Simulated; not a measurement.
# Ni2Se2, PBEsol +U: a self-consistent calculation at fixed positions

Program: an electronic-structure code (development build), plane waves with its own PAW datasets. The cell is a known structure type with other elements put in, at an estimated volume. It was generated, and needn't be a real material.

## Input

Lengths are in Å, energies in eV and positions fractional. Keys for the starting density, mixing and convergence are left out.

```yaml
crystal:
  lattice:
    - [3.920822, 0.0, 0.0]
    - [-1.960411, 3.395532, 0.0]
    - [0.0, 0.0, 6.400971]
  atoms:
    - { symbol: Ni, position: [0.33333, 0.66667, 0.0], spin: 2, spin_axis: [1.0, 0.0, 0.0] }
    - { symbol: Ni, position: [0.66666, 0.33333, 0.5], spin: 2, spin_axis: [-0.5, 0.86602, 0.0] }
    - { symbol: Se, position: [0.33333, 0.66667, 0.385] }
    - { symbol: Se, position: [0.66666, 0.33333, 0.885] }
kpoints:
  mp_grid: { grid: [5, 5, 3], shift: [0.0, 0.0, 0.0] }
magnetization:
  noncollinear: true
  spin_orbit: false
scf:
  occupations: { method: fermi_dirac }
hamiltonian:
  pseudopotentials: { kind: paw }
  xc: pbesol
  hubbard:
    projectors: all-electron-ortho-atomic
    sites: [{ species: Ni, l: d, u_eff: 1.74 }]
basis:
  ecutwfc: 420
```

## Result

- Free energy: -22456.8455 eV per cell, -5614.2114 eV per atom (its zero depends on the PAW datasets)
- Energy extrapolated to zero smearing: -22456.7736 eV per cell
- Valence electrons: 68
- k-points at the start of the run: 75
- Spin: spinor wavefunctions
- Total spin moment of the cell: about (0.0, 0.0, 0.0) μB

Electrons near each atom are the smooth valence density's integral over a sphere (radii in Å: Ni 1.38, Se 1.40). The spheres may overlap, only waves up to 11 Å⁻¹ are summed, and the values aren't ionic charges. The spin moments are the program's own, under a smooth weight round each atom that overlaps its neighbours', so an atom can show some of a neighbour's spin and they needn't add up to the total.

| Atom | Electrons | Spin moment (x, y, z), μB |
|---|---|---|
| Ni 1 | 17.56 | 0.43, -0.26, 0.00 |
| Ni 2 | 17.56 | -0.43, 0.26, 0.00 |
| Se 3 | 15.04 | -0.02, 0.01, 0.00 |
| Se 4 | 15.04 | 0.02, -0.01, 0.00 |

Eigenvalues of the Hubbard occupation matrices (spin and orbital together):

- Ni 1 3d: 0.65 0.80 0.80 0.90 0.90 0.94 0.95 0.95 0.96 0.96
- Ni 2 3d: 0.65 0.80 0.80 0.90 0.90 0.94 0.95 0.95 0.96 0.96

Long-wave Fourier components of the smooth valence density, as the integral over the cell of the density times exp(-iG·r), in electrons:

| h k l | d, Å | Re | Im |
|---|---|---|---|
| 0 1 0 | 3.396 | -25.9 | 0.00 |
| 1 0 0 | 3.396 | -25.9 | 0.00 |
| 1 -1 0 | 3.396 | -25.9 | 0.00 |
| 0 0 2 | 3.200 | 30.8 | 22.3 |
| 0 1 1 | 3.000 | 12.4 | 9.45 |
| 0 1 -1 | 3.000 | -12.4 | 9.45 |
| 1 0 1 | 3.000 | -12.4 | -9.45 |
| 1 0 -1 | 3.000 | 12.4 | -9.45 |
| 1 -1 1 | 3.000 | 12.4 | 9.45 |
| 1 -1 -1 | 3.000 | -12.4 | 9.45 |
| 0 1 2 | 2.329 | -12.9 | -8.88 |
| 0 1 -2 | 2.329 | -12.9 | 8.88 |
| 1 0 2 | 2.329 | -12.9 | -8.88 |
| 1 0 -2 | 2.329 | -12.9 | 8.88 |

This state isn't known to be the ground state.
